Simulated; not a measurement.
# P8B4, revPBE: a self-consistent calculation at fixed positions

Program: an electronic-structure code (development build), plane waves with its own PAW datasets. The cell is a known structure type with other elements put in, then strained and with its atoms displaced. It was generated, and needn't be a real material.

## Input

Lengths are in Å, energies in eV and positions fractional. Keys for the starting density, mixing and convergence are left out.

```yaml
crystal:
  lattice:
    - [5.374837, -0.013766, 0.034287]
    - [-0.013766, 5.350127, -0.000145]
    - [0.034287, -0.000145, 5.353921]
  atoms:
    - { symbol: P, position: [0.375595, 0.363431, 0.370885] }
    - { symbol: P, position: [0.127017, 0.620445, 0.907809] }
    - { symbol: P, position: [0.888038, 0.111646, 0.59395] }
    - { symbol: P, position: [0.595841, 0.89092, 0.109217] }
    - { symbol: P, position: [0.610246, 0.609754, 0.601309] }
    - { symbol: P, position: [0.895605, 0.368512, 0.096513] }
    - { symbol: P, position: [0.116895, 0.912367, 0.409927] }
    - { symbol: P, position: [0.415517, 0.087102, 0.876451] }
    - { symbol: B, position: [0.00356, 0.006657, 0.003596] }
    - { symbol: B, position: [0.500278, 0.96856, 0.505199] }
    - { symbol: B, position: [0.517131, 0.478786, 0.026031] }
    - { symbol: B, position: [0.034025, 0.498084, 0.504733] }
kpoints:
  mp_grid: { grid: [4, 4, 4], shift: [0.5, 0.5, 0.5] }
magnetization:
  spin_polarized: false
scf:
  occupations: { method: fermi_dirac }
  lower_state_search: "off"
hamiltonian:
  pseudopotentials: { kind: paw }
  xc: revpbe
basis:
  ecutwfc: 420
```

## Result

- Free energy: -6682.7917 eV per cell, -556.8993 eV per atom (its zero depends on the PAW datasets)
- Energy extrapolated to zero smearing: -6682.7144 eV per cell
- Valence electrons: 52
- k-points at the start of the run: 32
- Spin: not polarised

Electrons near each atom are the smooth valence density's integral over a sphere (radii in Å: P 1.39, B 1.15). The spheres may overlap, only waves up to 11 Å⁻¹ are summed, and the values aren't ionic charges.

| Atom | Electrons |
|---|---|
| P 1 | 4.82 |
| P 2 | 4.73 |
| P 3 | 5.03 |
| P 4 | 5.03 |
| P 5 | 4.63 |
| P 6 | 4.87 |
| P 7 | 5.08 |
| P 8 | 5.07 |
| B 9 | 2.63 |
| B 10 | 2.83 |
| B 11 | 2.68 |
| B 12 | 2.59 |

Long-wave Fourier components of the smooth valence density, as its integral over the cell times exp(-iG·r), in electrons:

| h k l | d, Å | Re | Im |
|---|---|---|---|
| 1 0 0 | 5.375 | -0.63 | -0.77 |
| 0 0 1 | 5.354 | -0.10 | -0.51 |
| 0 1 0 | 5.350 | 1.51 | -0.60 |
| 1 0 1 | 3.817 | -0.82 | 0.56 |
| 1 -1 0 | 3.801 | -0.74 | 0.99 |
| 0 1 -1 | 3.784 | 0.29 | -0.60 |
| 0 1 1 | 3.784 | -1.41 | 0.31 |
| 1 1 0 | 3.782 | 0.05 | -0.68 |
| 1 0 -1 | 3.769 | -0.09 | 0.41 |
| 1 -1 1 | 3.113 | -2.01 | -1.24 |
| 1 1 1 | 3.102 | -0.83 | 0.28 |
| 1 -1 -1 | 3.086 | -2.48 | 0.67 |
| 1 1 -1 | 3.076 | -0.92 | 0.42 |
| 2 0 0 | 2.687 | 6.42 | -0.83 |

This state isn't known to be the ground state.
